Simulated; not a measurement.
# S4CdAl2F5Be2Cs, PBE: a self-consistent calculation at fixed positions

Program: an electronic-structure code (development build), plane waves with its own PAW datasets. The cell is a stack of two films. It was generated, and needn't be a real material.

## Input

Lengths are in Å, energies in eV and positions fractional. Keys for the starting density, mixing and convergence are left out.

```yaml
crystal:
  lattice:
    - [4.971426, -0.029176, -0.013659]
    - [-1.281731, -6.035565, 0.086588]
    - [-0.026092, -0.134531, 9.385198]
  atoms:
    - { symbol: S, position: [0.440161, 0.460257, 0.333209] }
    - { symbol: S, position: [0.152777, 0.859825, 0.18946] }
    - { symbol: S, position: [0.848052, 0.231272, 0.066797] }
    - { symbol: S, position: [0.770014, 0.092903, 0.46516] }
    - { symbol: Cd, position: [0.854756, 0.770654, 0.397078] }
    - { symbol: Al, position: [0.547796, 0.159211, 0.262975] }
    - { symbol: Al, position: [0.244658, 0.547558, 0.131796] }
    - { symbol: F, position: [0.721683, 0.084425, 0.776877] }
    - { symbol: F, position: [0.793802, 0.354121, 0.619878] }
    - { symbol: Be, position: [0.238226, 0.474658, 0.891852] }
    - { symbol: F, position: [0.242678, 0.713675, 0.917228] }
    - { symbol: F, position: [0.465446, 0.416046, 0.796329] }
    - { symbol: Be, position: [0.73372, 0.31696, 0.755697] }
    - { symbol: F, position: [0.952084, 0.415405, 0.841932] }
    - { symbol: Cs, position: [0.245324, 0.882296, 0.653869] }
kpoints:
  mp_grid: { grid: [4, 3, 2], shift: [0.0, 0.0, 0.0] }
magnetization:
  spin_polarized: false
scf:
  occupations: { method: cold, width: 0.0847 }
  lower_state_search: "off"
hamiltonian:
  pseudopotentials: { kind: paw }
  xc: pbe
basis:
  ecutwfc: 420
```

## Result

- Free energy: -22843.8827 eV per cell, -1522.9255 eV per atom (its zero depends on the PAW datasets)
- Energy extrapolated to zero smearing: -22843.8827 eV per cell
- Valence electrons: 98
- k-points at the start of the run: 14
- Spin: not polarised

Electrons near each atom are the smooth valence density's integral over a sphere (radii in Å: S 1.32, Cd 1.40, Al 1.40, F 0.96, Be 1.31, Cs 1.40). The spheres may overlap, only waves up to 11 Å⁻¹ are summed, and the values aren't ionic charges.

| Atom | Electrons |
|---|---|
| S 1 | 5.50 |
| S 2 | 5.46 |
| S 3 | 5.22 |
| S 4 | 5.52 |
| Cd 5 | 18.94 |
| Al 6 | 2.39 |
| Al 7 | 2.35 |
| F 8 | 6.82 |
| F 9 | 6.87 |
| Be 10 | 5.48 |
| F 11 | 6.76 |
| F 12 | 6.80 |
| Be 13 | 8.80 |
| F 14 | 6.94 |
| Cs 15 | 6.73 |

Long-wave Fourier components of the smooth valence density, as its integral over the cell times exp(-iG·r), in electrons:

| h k l | d, Å | Re | Im |
|---|---|---|---|
| 0 0 1 | 9.382 | -10.1 | 7.25 |
| 0 1 0 | 6.041 | -3.40 | 5.55 |
| 0 1 1 | 5.146 | 8.20 | -15.8 |
| 0 1 -1 | 5.016 | -24.6 | -2.75 |
| 1 0 0 | 4.869 | 11.5 | 16.3 |
| 0 0 2 | 4.691 | -8.68 | 20.8 |
| 1 0 1 | 4.322 | -1.64 | -23.7 |
| 1 0 -1 | 4.321 | -4.25 | -13.0 |
| 1 -1 0 | 4.231 | -9.60 | -4.90 |
| 1 -1 -1 | 3.886 | -9.50 | 31.5 |
| 1 -1 1 | 3.829 | -21.5 | -10.8 |
| 0 1 2 | 3.757 | -11.7 | 0.44 |
| 0 1 -2 | 3.656 | 17.7 | 15.6 |
| 1 1 0 | 3.465 | 15.5 | 14.2 |

This state isn't known to be the ground state.
